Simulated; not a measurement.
# MgPd, HSE06: a self-consistent calculation at fixed positions

Program: an electronic-structure code (development build), plane waves with its own PAW datasets. The cell is a known structure type with other elements put in, then strained and with its atoms displaced. It was generated, and needn't be a real material.

## Input

Lengths are in Å, energies in eV and positions fractional. Keys for the starting density, mixing and convergence are left out.

```yaml
crystal:
  lattice:
    - [3.083017, 0.001789, -0.027144]
    - [0.001789, 3.165496, -0.047782]
    - [-0.027144, -0.047782, 3.093753]
  atoms:
    - { symbol: Mg, position: [0.929088, 0.964631, 0.984848] }
    - { symbol: Pd, position: [0.498815, 0.47306, 0.523419], spin: 1.0 }
kpoints:
  mp_grid: { grid: [4, 3, 4], shift: [0, 0, 0] }
magnetization:
  spin_polarized: true
scf:
  occupations: { method: fermi_dirac, width: 0.0282 }
hamiltonian:
  pseudopotentials: { kind: paw }
  xc: hse06
basis:
  ecutwfc: 420
```

## Result

The hybrid ran on the mesh above. Its free energy and density were then corrected to a 6×6×6 mesh, by adding the change that a PBE run showed between the two meshes.

- Free energy: -8900.8658 eV per cell, -4450.4329 eV per atom (its zero depends on the PAW datasets)
- Valence electrons: 28
- k-points at the start of the run: 26
- Spin: collinear, with every site's spin moment under 0.01 μB

Electrons near each atom are the smooth valence density's integral over a sphere (radii in Å: Mg 1.40, Pd 1.40). The spheres may overlap, only waves up to 11 Å⁻¹ are summed, and the values aren't ionic charges.

| Atom | Electrons |
|---|---|
| Mg 1 | 9.35 |
| Pd 2 | 17.44 |

Long-wave Fourier components of the smooth valence density, as its integral over the cell times exp(-iG·r), in electrons:

| h k l | d, Å | Re | Im |
|---|---|---|---|
| 0 1 0 | 3.164 | -4.92 | -0.44 |
| 0 0 1 | 3.092 | -4.66 | 2.46 |
| 1 0 0 | 3.083 | -5.46 | 3.05 |
| 0 1 -1 | 2.246 | 14.3 | 3.48 |
| 1 1 0 | 2.209 | 13.1 | 5.27 |
| 1 -1 0 | 2.207 | 14.3 | -0.02 |
| 1 0 -1 | 2.203 | 14.1 | 3.39 |
| 0 1 1 | 2.179 | 14.1 | 2.07 |
| 1 0 1 | 2.164 | 13.3 | 1.94 |
| 1 1 -1 | 1.827 | -1.50 | 0.91 |
| 1 -1 1 | 1.804 | -0.84 | 3.58 |
| 1 -1 -1 | 1.789 | -0.85 | 0.77 |
| 1 1 1 | 1.769 | -2.18 | 3.48 |
| 0 2 0 | 1.582 | 8.89 | 3.67 |

This state isn't known to be the ground state.
